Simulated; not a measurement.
# KCd4P3, a composed functional: a self-consistent calculation at fixed positions

Program: an electronic-structure code (development build), plane waves with its own PAW datasets. The cell matches entry 4326069 of the Crystallography Open Database, at 1.012 times its volume per atom.

## Input

Lengths are in Å, energies in eV and positions fractional. Keys for the starting density, mixing and convergence are left out.

```yaml
crystal:
  lattice:
    - [4.370632, 0.0, 0.0]
    - [-2.185316, 3.785083, 0.0]
    - [-2.185316, 1.261694, 11.840352]
  atoms:
    - { symbol: K, position: [0.5, 0.5, 0.5] }
    - { symbol: Cd, position: [0.09027, 0.90973, 0.27081] }
    - { symbol: Cd, position: [0.90973, 0.09027, 0.72919] }
    - { symbol: Cd, position: [0.30177, 0.69823, 0.90531] }
    - { symbol: Cd, position: [0.69823, 0.30177, 0.09469] }
    - { symbol: P, position: [0.22904, 0.77096, 0.68712] }
    - { symbol: P, position: [0.77096, 0.22904, 0.31288] }
    - { symbol: P, position: [0.0, 0.0, 0.0] }
kpoints:
  mp_grid: { grid: [3, 3, 1], shift: [0, 0, 0] }
magnetization:
  spin_polarized: false
scf:
  occupations: { method: fermi_dirac }
hamiltonian:
  pseudopotentials: { kind: paw }
  xc: { exchange: pbesol, correlation: pbesol, exx: { coeff: 0.219 } }
basis:
  ecutwfc: 420
```

## Result

The hybrid ran on the mesh above. Its free energy and density were then corrected to a 5×5×2 mesh, by adding the change that a PBEsol run showed between the two meshes.

- Free energy: -36574.4713 eV per cell, -4571.8089 eV per atom (its zero depends on the PAW datasets)
- Valence electrons: 104
- k-points at the start of the run: 4
- Spin: not polarised

Electrons near each atom are the smooth valence density's integral over a sphere (radii in Å: K 1.40, Cd 1.40, P 1.39). The spheres may overlap, only waves up to 11 Å⁻¹ are summed, and the values aren't ionic charges.

| Atom | Electrons |
|---|---|
| K 1 | 7.84 |
| Cd 2 | 18.80 |
| Cd 3 | 18.80 |
| Cd 4 | 18.70 |
| Cd 5 | 18.70 |
| P 6 | 4.51 |
| P 7 | 4.51 |
| P 8 | 4.41 |

Long-wave Fourier components of the smooth valence density, as its integral over the cell times exp(-iG·r), in electrons:

| h k l | d, Å | Re | Im |
|---|---|---|---|
| 0 0 1 | 11.840 | 19.6 | 0.00 |
| 0 0 2 | 5.920 | -15.5 | 0.00 |
| 0 0 3 | 3.947 | 7.40 | 0.00 |
| 0 1 0 | 3.764 | 13.4 | 0.00 |
| 1 0 0 | 3.764 | 13.4 | 0.00 |
| 1 -1 -1 | 3.764 | 13.4 | 0.00 |
| 0 1 1 | 3.702 | -7.83 | 0.00 |
| 1 0 -1 | 3.702 | -7.83 | 0.00 |
| 1 -1 0 | 3.702 | -7.83 | 0.00 |
| 0 1 -1 | 3.482 | 1.21 | 0.00 |
| 1 0 1 | 3.482 | 1.21 | 0.00 |
| 1 -1 -2 | 3.482 | 1.21 | 0.00 |
| 0 1 2 | 3.341 | -56.7 | 0.00 |
| 1 0 -2 | 3.341 | -56.7 | 0.00 |

This state isn't known to be the ground state.
